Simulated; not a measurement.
# FeGa15N16, r2SCAN +U: a self-consistent calculation at fixed positions

Program: an electronic-structure code (development build), plane waves with its own PAW datasets. The cell is a crystal's, with a point defect. It was generated, and needn't be a real material.

## Input

Lengths are in Å, energies in eV and positions fractional. Keys for the starting density, mixing and convergence are left out.

```yaml
crystal:
  lattice:
    - [-4.46819329, 4.46819329, 4.46819329]
    - [4.46819329, -4.46819329, 4.46819329]
    - [4.46819329, 4.46819329, -4.46819329]
  atoms:
    - { symbol: Fe, position: [0.0, 0.0, 0.0], spin: 5.0 }
    - { symbol: Ga, position: [0.0, 0.25, 0.75] }
    - { symbol: Ga, position: [0.0, 0.5, 0.5] }
    - { symbol: Ga, position: [0.0, 0.75, 0.25] }
    - { symbol: Ga, position: [0.25, 0.0, 0.75] }
    - { symbol: Ga, position: [0.25, 0.25, 0.5] }
    - { symbol: Ga, position: [0.25, 0.5, 0.25] }
    - { symbol: Ga, position: [0.25, 0.75, 0.0] }
    - { symbol: Ga, position: [0.5, 0.0, 0.5] }
    - { symbol: Ga, position: [0.5, 0.25, 0.25] }
    - { symbol: Ga, position: [0.5, 0.5, 0.0] }
    - { symbol: Ga, position: [0.5, 0.75, 0.75] }
    - { symbol: Ga, position: [0.75, 0.0, 0.25] }
    - { symbol: Ga, position: [0.75, 0.25, 0.0] }
    - { symbol: Ga, position: [0.75, 0.5, 0.75] }
    - { symbol: Ga, position: [0.75, 0.75, 0.5] }
    - { symbol: "N", position: [0.25, 0.25, 0.25] }
    - { symbol: "N", position: [0.25, 0.5, 0.0] }
    - { symbol: "N", position: [0.25, 0.75, 0.75] }
    - { symbol: "N", position: [0.25, 0.0, 0.5] }
    - { symbol: "N", position: [0.5, 0.25, 0.0] }
    - { symbol: "N", position: [0.5, 0.5, 0.75] }
    - { symbol: "N", position: [0.5, 0.75, 0.5] }
    - { symbol: "N", position: [0.5, 0.0, 0.25] }
    - { symbol: "N", position: [0.75, 0.25, 0.75] }
    - { symbol: "N", position: [0.75, 0.5, 0.5] }
    - { symbol: "N", position: [0.75, 0.75, 0.25] }
    - { symbol: "N", position: [0.75, 0.0, 0.0] }
    - { symbol: "N", position: [0.0, 0.25, 0.5] }
    - { symbol: "N", position: [0.0, 0.5, 0.25] }
    - { symbol: "N", position: [0.0, 0.75, 0.0] }
    - { symbol: "N", position: [0.0, 0.0, 0.75] }
kpoints:
  mp_grid: { grid: [3, 3, 3], shift: [0.0, 0.0, 0.0] }
magnetization:
  spin_polarized: true
scf:
  occupations: { method: fermi_dirac }
hamiltonian:
  pseudopotentials: { kind: paw }
  xc: r2scan
  hubbard:
    projectors: all-electron-ortho-atomic
    sites: [{ species: Fe, l: d, u_eff: 4.72 }]
basis:
  ecutwfc: 500
```

## Result

- Free energy: -67513.9882 eV per cell, -2109.8121 eV per atom (its zero depends on the PAW datasets)
- Energy extrapolated to zero smearing: -67513.9882 eV per cell
- Valence electrons: 291
- k-points at the start of the run: 4
- Spin: collinear

Electrons near each atom are the smooth valence density's integral over a sphere (radii in Å: Fe 1.40, Ga 1.40, N 1.02). The spheres may overlap, only waves up to 11 Å⁻¹ are summed, and the values aren't ionic charges. The spin moments are the program's own, from other spheres that don't overlap.

| Atom | Electrons | Spin moment, μB |
|---|---|---|
| Fe 1 | 16.19 | 3.77 |
| Ga 2 | 13.11 | 0.00 |
| Ga 3 | 13.12 | 0.00 |
| Ga 4 | 13.11 | 0.00 |
| Ga 5 | 13.11 | 0.00 |
| Ga 6 | 13.11 | 0.00 |
| Ga 7 | 13.11 | 0.00 |
| Ga 8 | 13.11 | 0.00 |
| Ga 9 | 13.12 | 0.00 |
| Ga 10 | 13.11 | 0.00 |
| Ga 11 | 13.12 | 0.00 |
| Ga 12 | 13.11 | 0.00 |
| Ga 13 | 13.11 | 0.00 |
| Ga 14 | 13.11 | 0.00 |
| Ga 15 | 13.11 | 0.00 |
| Ga 16 | 13.11 | 0.00 |
| N 17 | 5.08 | 0.11 |
| N 18 | 5.07 | 0.01 |
| N 19 | 5.07 | 0.01 |
| N 20 | 5.07 | 0.01 |
| N 21 | 5.07 | 0.01 |
| N 22 | 5.07 | 0.01 |
| N 23 | 5.07 | 0.01 |
| N 24 | 5.07 | 0.01 |
| N 25 | 5.07 | 0.01 |
| N 26 | 5.07 | 0.01 |
| N 27 | 5.07 | 0.01 |
| N 28 | 5.08 | 0.11 |
| N 29 | 5.07 | 0.01 |
| N 30 | 5.07 | 0.01 |
| N 31 | 5.08 | 0.11 |
| N 32 | 5.08 | 0.11 |

Eigenvalues of the Hubbard occupation matrices (spin up; spin down):

- Fe 1 3d: 0.99 0.99 0.99 1.00 1.00; 0.07 0.07 0.25 0.25 0.25

Long-wave Fourier components of the smooth valence density, as its integral over the cell times exp(-iG·r), in electrons:

| h k l | d, Å | Re | Im |
|---|---|---|---|
| 0 0 1 | 6.319 | 2.79 | 0.00 |
| 0 1 0 | 6.319 | 2.79 | 0.00 |
| 0 1 -1 | 6.319 | 2.79 | 0.00 |
| 1 0 0 | 6.319 | 2.79 | 0.00 |
| 1 0 -1 | 6.319 | 2.79 | 0.00 |
| 1 -1 0 | 6.319 | 2.79 | 0.00 |
| 1 1 -1 | 4.468 | 2.58 | 0.00 |
| 1 -1 1 | 4.468 | 2.58 | 0.00 |
| 1 -1 -1 | 4.468 | 2.58 | 0.00 |
| 2 0 -1 | 3.648 | 2.40 | -0.01 |
| 2 -1 0 | 3.648 | 2.40 | -0.01 |
| 0 1 1 | 3.648 | 2.40 | 0.01 |
| 0 1 -2 | 3.648 | 2.40 | 0.01 |
| 0 2 -1 | 3.648 | 2.40 | -0.01 |

This state isn't known to be the ground state.
